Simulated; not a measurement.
# Ni5Gd, PBE: a self-consistent calculation at fixed positions

Program: an electronic-structure code (development build), plane waves with its own PAW datasets. The cell is a known structure type with other elements put in, then strained and with its atoms displaced. It was generated, and needn't be a real material.

## Input

Lengths are in Å, energies in eV and positions fractional. Keys for the starting density, mixing and convergence are left out.

```yaml
crystal:
  lattice:
    - [2.495886, 4.290044, 0.0567]
    - [-2.538203, 4.314476, 0.001429]
    - [0.044245, 0.026866, 4.074573]
  atoms:
    - { symbol: Ni, position: [0.511601, 0.486824, 0.501377] }
    - { symbol: Ni, position: [0.496679, 0.104777, 0.508036] }
    - { symbol: Ni, position: [0.008321, 0.527835, 0.574893] }
    - { symbol: Ni, position: [0.292043, 0.267212, 0.970038] }
    - { symbol: Ni, position: [0.597278, 0.652373, 0.902045] }
    - { symbol: Gd, position: [0.009691, 0.94955, 0.975085] }
kpoints:
  mp_grid: { grid: [4, 4, 5], shift: [0.0, 0.0, 0.0] }
magnetization:
  spin_polarized: false
scf:
  occupations: { method: fermi_dirac }
  lower_state_search: "off"
hamiltonian:
  pseudopotentials: { kind: paw }
  xc: pbe
basis:
  ecutwfc: 420
```

## Result

- Free energy: -38521.5778 eV per cell, -6420.2630 eV per atom (its zero depends on the PAW datasets)
- Energy extrapolated to zero smearing: -38521.0266 eV per cell
- Valence electrons: 108
- k-points at the start of the run: 42
- Spin: not polarised

Electrons near each atom are the smooth valence density's integral over a sphere (radii in Å: Ni 1.38, Gd 1.40). The spheres may overlap, only waves up to 11 Å⁻¹ are summed, and the values aren't ionic charges.

| Atom | Electrons |
|---|---|
| Ni 1 | 18.42 |
| Ni 2 | 18.31 |
| Ni 3 | 17.94 |
| Ni 4 | 18.05 |
| Ni 5 | 18.07 |
| Gd 6 | 16.00 |

Long-wave Fourier components of the smooth valence density, as its integral over the cell times exp(-iG·r), in electrons:

| h k l | d, Å | Re | Im |
|---|---|---|---|
| 0 1 0 | 4.363 | -16.4 | -6.66 |
| 1 0 0 | 4.325 | -19.0 | -6.95 |
| 1 1 0 | 4.302 | -13.6 | 6.42 |
| 0 0 1 | 4.074 | -3.80 | 21.7 |
| 1 0 1 | 3.004 | 11.2 | -7.35 |
| 0 1 -1 | 2.996 | 21.9 | 15.3 |
| 1 1 1 | 2.978 | 11.4 | -21.8 |
| 0 1 1 | 2.960 | 11.6 | -2.55 |
| 1 1 -1 | 2.938 | 1.95 | -7.30 |
| 1 0 -1 | 2.928 | 14.2 | -7.03 |
| 1 -1 0 | 2.517 | 22.3 | -12.2 |
| 1 2 0 | 2.502 | 18.8 | 28.7 |
| 2 1 0 | 2.481 | 8.75 | 18.6 |
| 0 2 0 | 2.182 | 15.6 | -16.6 |

This state isn't known to be the ground state.
